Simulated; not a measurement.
# As2CaTl2, r2SCAN: a self-consistent calculation at fixed positions

Program: an electronic-structure code (development build), plane waves with its own PAW datasets. The cell is a known structure type with other elements put in, at an estimated volume. It was generated, and needn't be a real material.

## Input

Lengths are in Å, energies in eV and positions fractional. Keys for the starting density, mixing and convergence are left out.

```yaml
crystal:
  lattice:
    - [4.598013, 0.0, 0.0]
    - [-2.299006, 3.981998, 0.0]
    - [0.0, 0.0, 7.74437]
  atoms:
    - { symbol: As, position: [0.3333, 0.6667, 0.2583] }
    - { symbol: As, position: [0.6667, 0.3333, 0.7417] }
    - { symbol: Ca, position: [0.0, 0.0, 0.0] }
    - { symbol: Tl, position: [0.3333, 0.6667, 0.6303] }
    - { symbol: Tl, position: [0.6667, 0.3333, 0.3697] }
kpoints:
  mp_grid: { grid: [5, 5, 3], shift: [0.0, 0.0, 0.5] }
magnetization:
  spin_polarized: false
scf:
  occupations: { method: methfessel_paxton, width: 0.0967 }
  lower_state_search: "off"
hamiltonian:
  pseudopotentials: { kind: paw }
  xc: r2scan
basis:
  ecutwfc: 500
```

## Result

- Free energy: -34469.2389 eV per cell, -6893.8478 eV per atom (its zero depends on the PAW datasets)
- Energy extrapolated to zero smearing: -34469.2379 eV per cell
- Valence electrons: 66
- k-points at the start of the run: 24
- Spin: not polarised

Electrons near each atom are the smooth valence density's integral over a sphere (radii in Å: As 1.40, Ca 1.40, Tl 1.40). The spheres may overlap, only waves up to 11 Å⁻¹ are summed, and the values aren't ionic charges.

| Atom | Electrons |
|---|---|
| As 1 | 14.04 |
| As 2 | 14.04 |
| Ca 3 | 8.25 |
| Tl 4 | 11.36 |
| Tl 5 | 11.36 |

Long-wave Fourier components of the smooth valence density, as its integral over the cell times exp(-iG·r), in electrons:

| h k l | d, Å | Re | Im |
|---|---|---|---|
| 0 0 1 | 7.744 | -8.57 | 0.00 |
| 1 0 0 | 3.982 | -13.9 | 0.00 |
| 0 1 0 | 3.982 | -13.9 | 0.00 |
| 1 -1 0 | 3.982 | -13.9 | 0.00 |
| 0 0 2 | 3.872 | -17.8 | 0.00 |
| 1 0 1 | 3.541 | 3.31 | 0.00 |
| 1 0 -1 | 3.541 | 21.4 | 0.00 |
| 0 1 1 | 3.541 | 21.4 | 0.00 |
| 0 1 -1 | 3.541 | 3.31 | 0.00 |
| 1 -1 1 | 3.541 | 21.4 | 0.00 |
| 1 -1 -1 | 3.541 | 3.31 | 0.00 |
| 0 1 2 | 2.776 | 24.4 | 0.00 |
| 0 1 -2 | 2.776 | 5.77 | 0.00 |
| 1 0 2 | 2.776 | 5.77 | 0.00 |

This state isn't known to be the ground state.
